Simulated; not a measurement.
# ReCNO, a composed functional: a self-consistent calculation at fixed positions

Program: an electronic-structure code (development build), plane waves with its own PAW datasets. The system is an isolated atom, molecule or cluster in a periodic box.

## Input

Lengths are in Å, energies in eV and positions fractional. Keys for the starting density, mixing and convergence are left out.

```yaml
crystal:
  lattice:
    - [7.749871, 0.0, 0.0]
    - [0.0, 10.081406, 0.0]
    - [0.0, 0.0, 11.643739]
  atoms:
    - { symbol: Re, position: [0.502856588, 0.534676964, 0.45119499], spin: 2 }
    - { symbol: C, position: [0.479331035, 0.417980661, 0.609549763] }
    - { symbol: "N", position: [0.47326774, 0.363814719, 0.685001207] }
    - { symbol: O, position: [0.52673226, 0.636185281, 0.314998793] }
kpoints:
  mp_grid: { grid: [1, 1, 1], shift: [0, 0, 0] }
magnetization:
  spin_polarized: true
scf:
  occupations: { method: fermi_dirac }
hamiltonian:
  pseudopotentials: { kind: paw }
  xc:
    exchange: pbe
    correlation: pbe
    exx: { coeff: 0.126, omega: 0.204 }
basis:
  ecutwfc: 420
```

## Result

- Free energy: -12061.1252 eV per cell, -3015.2813 eV per atom (its zero depends on the PAW datasets)
- Valence electrons: 30
- k-points at the start of the run: 1
- Spin: collinear
- Total spin moment of the cell: about 4.0 μB

Electrons near each atom are the smooth valence density's integral over a sphere (radii in Å: Re 1.40, C 1.06, N 1.02, O 0.95). The spheres may overlap, only waves up to 11 Å⁻¹ are summed, and the values aren't ionic charges. The spin moments are the program's own, from other spheres that don't overlap.

| Atom | Electrons | Spin moment, μB |
|---|---|---|
| Re 1 | 13.25 | 1.66 |
| C 2 | 5.19 | -0.01 |
| N 3 | 5.57 | 0.02 |
| O 4 | 5.47 | -0.18 |

Long-wave Fourier components of the smooth valence density, as its integral over the cell times exp(-iG·r), in electrons:

| h k l | d, Å | Re | Im |
|---|---|---|---|
| 0 0 1 | 11.644 | -20.5 | -2.62 |
| 0 1 0 | 10.081 | -23.9 | 1.82 |
| 1 0 0 | 7.750 | -27.4 | -0.07 |
| 0 1 1 | 7.622 | 27.0 | 0.83 |
| 0 1 -1 | 7.622 | 7.76 | -3.99 |
| 1 0 1 | 6.452 | 20.7 | 2.54 |
| 1 0 -1 | 6.452 | 16.8 | -2.39 |
| 1 1 0 | 6.144 | 20.2 | -1.65 |
| 1 -1 0 | 6.144 | 23.5 | 1.78 |
| 0 0 2 | 5.822 | 3.43 | 4.36 |
| 1 1 1 | 5.434 | -25.4 | -0.84 |
| 1 1 -1 | 5.434 | -4.99 | 3.68 |
| 1 -1 1 | 5.434 | -9.11 | -3.78 |
| 1 -1 -1 | 5.434 | -24.1 | 0.73 |

This state isn't known to be the ground state.
